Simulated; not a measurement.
# Sb2I3, PBE: a self-consistent calculation at fixed positions

Program: an electronic-structure code (development build), plane waves with its own PAW datasets. The cell is a known structure type with other elements put in, then strained and with its atoms displaced. It was generated, and needn't be a real material.

## Input

Lengths are in Å, energies in eV and positions fractional. Keys for the starting density, mixing and convergence are left out.

```yaml
crystal:
  lattice:
    - [4.610975, 0.000329, -0.007841]
    - [-2.305202, 3.97823, -0.000735]
    - [-2.323565, 1.313507, 10.848694]
  atoms:
    - { symbol: Sb, position: [0.361134, 0.559668, 0.202852] }
    - { symbol: Sb, position: [0.606195, 0.396051, 0.804036] }
    - { symbol: I, position: [0.987591, 0.950471, 0.004548] }
    - { symbol: I, position: [0.206447, 0.78306, 0.637555] }
    - { symbol: I, position: [0.771607, 0.200227, 0.36859] }
kpoints:
  mp_grid: { grid: [5, 5, 2], shift: [0.0, 0.5, 0.0] }
magnetization:
  spin_polarized: false
scf:
  occupations: { method: fermi_dirac, width: 0.0206 }
  lower_state_search: "off"
hamiltonian:
  pseudopotentials: { kind: paw }
  xc: pbe
basis:
  ecutwfc: 420
```

## Result

- Free energy: -35506.3802 eV per cell, -7101.2760 eV per atom (its zero depends on the PAW datasets)
- Energy extrapolated to zero smearing: -35506.3755 eV per cell
- Valence electrons: 81
- k-points at the start of the run: 26
- Spin: not polarised

Electrons near each atom are the smooth valence density's integral over a sphere (radii in Å: Sb 1.40, I 1.40). The spheres may overlap, only waves up to 11 Å⁻¹ are summed, and the values aren't ionic charges.

| Atom | Electrons |
|---|---|
| Sb 1 | 12.80 |
| Sb 2 | 12.80 |
| I 3 | 14.96 |
| I 4 | 15.00 |
| I 5 | 15.00 |

Long-wave Fourier components of the smooth valence density, as its integral over the cell times exp(-iG·r), in electrons:

| h k l | d, Å | Re | Im |
|---|---|---|---|
| 0 0 1 | 10.846 | 3.56 | -0.24 |
| 0 0 2 | 5.423 | -9.01 | 0.18 |
| 1 -1 -1 | 3.960 | 0.85 | -1.99 |
| 1 0 0 | 3.958 | 2.03 | -0.27 |
| 0 1 0 | 3.950 | -0.36 | 1.50 |
| 1 0 -1 | 3.879 | 0.17 | 0.57 |
| 1 -1 0 | 3.873 | -3.97 | -3.35 |
| 0 1 1 | 3.862 | -5.95 | 3.10 |
| 0 0 3 | 3.615 | 14.2 | -1.03 |
| 1 -1 -2 | 3.584 | 8.13 | -1.42 |
| 0 1 -1 | 3.577 | 8.97 | 2.37 |
| 1 0 1 | 3.576 | 7.61 | -0.18 |
| 1 0 -2 | 3.408 | 51.1 | 6.56 |
| 1 -1 1 | 3.398 | 50.6 | -4.05 |

This state isn't known to be the ground state.
